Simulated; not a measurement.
# Mn, PBE +U: a self-consistent calculation at fixed positions

Program: an electronic-structure code (development build), plane waves with its own PAW datasets. The system is an isolated atom, molecule or cluster in a periodic box.

## Input

Lengths are in Å, energies in eV and positions fractional. Keys for the starting density, mixing and convergence are left out.

```yaml
crystal:
  lattice:
    - [9.651287, 0.0, 0.0]
    - [0.0, 8.771053, 0.0]
    - [0.0, 0.0, 11.989212]
  atoms:
    - { symbol: Mn, position: [0.620635, 0.37043, 0.905888] }
kpoints:
  mp_grid: { grid: [1, 1, 1], shift: [0.0, 0.0, 0.0] }
magnetization:
  spin_polarized: false
scf:
  occupations: { method: fermi_dirac }
  lower_state_search: "off"
hamiltonian:
  pseudopotentials: { kind: paw }
  xc: pbe
  hubbard:
    projectors: all-electron-ortho-atomic
    sites: [{ species: Mn, l: d, u_eff: 2.53 }]
basis:
  ecutwfc: 420
```

## Result

- Free energy: -3890.0482 eV per cell, -3890.0482 eV per atom (its zero depends on the PAW datasets)
- Energy extrapolated to zero smearing: -3889.9677 eV per cell
- Valence electrons: 15
- k-points at the start of the run: 1
- Spin: not polarised

Electrons near each atom are the smooth valence density's integral over a sphere (radii in Å: Mn 1.40). The spheres may overlap, only waves up to 11 Å⁻¹ are summed, and the values aren't ionic charges.

| Atom | Electrons |
|---|---|
| Mn 1 | 13.76 |

Eigenvalues of the Hubbard occupation matrices (for one spin):

- Mn 1 3d: 0.00 0.00 0.98 0.98 0.99

Long-wave Fourier components of the smooth valence density, as its integral over the cell times exp(-iG·r), in electrons:

| h k l | d, Å | Re | Im |
|---|---|---|---|
| 0 0 1 | 11.989 | 12.1 | 8.11 |
| 1 0 0 | 9.651 | -10.4 | 9.84 |
| 0 1 0 | 8.771 | -9.73 | -10.3 |
| 1 0 1 | 7.518 | -13.7 | 2.31 |
| 1 0 -1 | 7.518 | -3.06 | 13.6 |
| 0 1 1 | 7.079 | -2.27 | -13.6 |
| 0 1 -1 | 7.079 | -13.5 | -3.05 |
| 1 1 0 | 6.491 | 13.6 | 0.76 |
| 1 -1 0 | 6.491 | -0.02 | -13.6 |
| 0 0 2 | 5.995 | 5.07 | 12.4 |
| 1 1 1 | 5.708 | 10.6 | 7.99 |
| 1 1 -1 | 5.708 | 11.4 | -6.76 |
| 1 -1 1 | 5.708 | 7.37 | -11.0 |
| 1 -1 -1 | 5.708 | -7.40 | -11.0 |

This state isn't known to be the ground state.
